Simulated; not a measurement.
# Pt2IrS3, B3LYP: a self-consistent calculation at fixed positions

Program: an electronic-structure code (development build), plane waves with its own PAW datasets. The cell is a crystal's, with a point defect. It was generated, and needn't be a real material.

## Input

Lengths are in Å, energies in eV and positions fractional. Keys for the starting density, mixing and convergence are left out.

```yaml
crystal:
  lattice:
    - [5.274599, 3.071865, 0.019639]
    - [-1.746617, 3.051803, -0.00279]
    - [0.015917, 0.004617, 5.045622]
  atoms:
    - { symbol: Pt, position: [0.038254, 0.039702, 0.969407] }
    - { symbol: Pt, position: [0.517151, 0.537882, 0.989979] }
    - { symbol: Ir, position: [0.135852, 0.549241, 0.269571] }
    - { symbol: S, position: [0.657905, 0.041093, 0.255427] }
    - { symbol: S, position: [0.373804, 0.970249, 0.781094] }
    - { symbol: S, position: [0.832118, 0.495969, 0.75617] }
kpoints:
  mp_grid: { grid: [2, 3, 2], shift: [0, 0, 0] }
magnetization:
  spin_polarized: false
scf:
  occupations: { method: fermi_dirac }
hamiltonian:
  pseudopotentials: { kind: paw }
  xc: b3lyp
basis:
  ecutwfc: 420
```

## Result

The hybrid ran on the mesh above. Its free energy and density were then corrected to a 3×5×4 mesh, by adding the change that a BLYP run showed between the two meshes.

- Free energy: -39739.2519 eV per cell, -6623.2086 eV per atom (its zero depends on the PAW datasets)
- Valence electrons: 71
- k-points at the start of the run: 8
- Spin: not polarised

Electrons near each atom are the smooth valence density's integral over a sphere (radii in Å: Pt 1.40, Ir 1.40, S 1.32). The spheres may overlap, only waves up to 11 Å⁻¹ are summed, and the values aren't ionic charges.

| Atom | Electrons |
|---|---|
| Pt 1 | 17.43 |
| Pt 2 | 17.63 |
| Ir 3 | 15.99 |
| S 4 | 5.36 |
| S 5 | 5.91 |
| S 6 | 5.56 |

Long-wave Fourier components of the smooth valence density, as its integral over the cell times exp(-iG·r), in electrons:

| h k l | d, Å | Re | Im |
|---|---|---|---|
| 1 0 0 | 6.104 | 5.66 | -8.31 |
| 0 0 1 | 5.045 | 28.5 | -5.77 |
| 1 0 1 | 3.901 | -8.02 | -6.21 |
| 1 0 -1 | 3.877 | 4.52 | 3.87 |
| 0 1 0 | 3.516 | -7.82 | 3.05 |
| 1 1 0 | 3.057 | 12.4 | -1.57 |
| 2 0 0 | 3.052 | 16.6 | -14.8 |
| 1 -1 0 | 3.037 | 7.65 | 4.79 |
| 0 1 -1 | 2.887 | -1.13 | -8.25 |
| 0 1 1 | 2.883 | 3.37 | 7.62 |
| 2 0 1 | 2.619 | 4.37 | -1.78 |
| 1 1 1 | 2.616 | 31.3 | -4.77 |
| 1 1 -1 | 2.612 | 2.90 | -13.0 |
| 1 -1 1 | 2.607 | 27.5 | 9.04 |

This state isn't known to be the ground state.
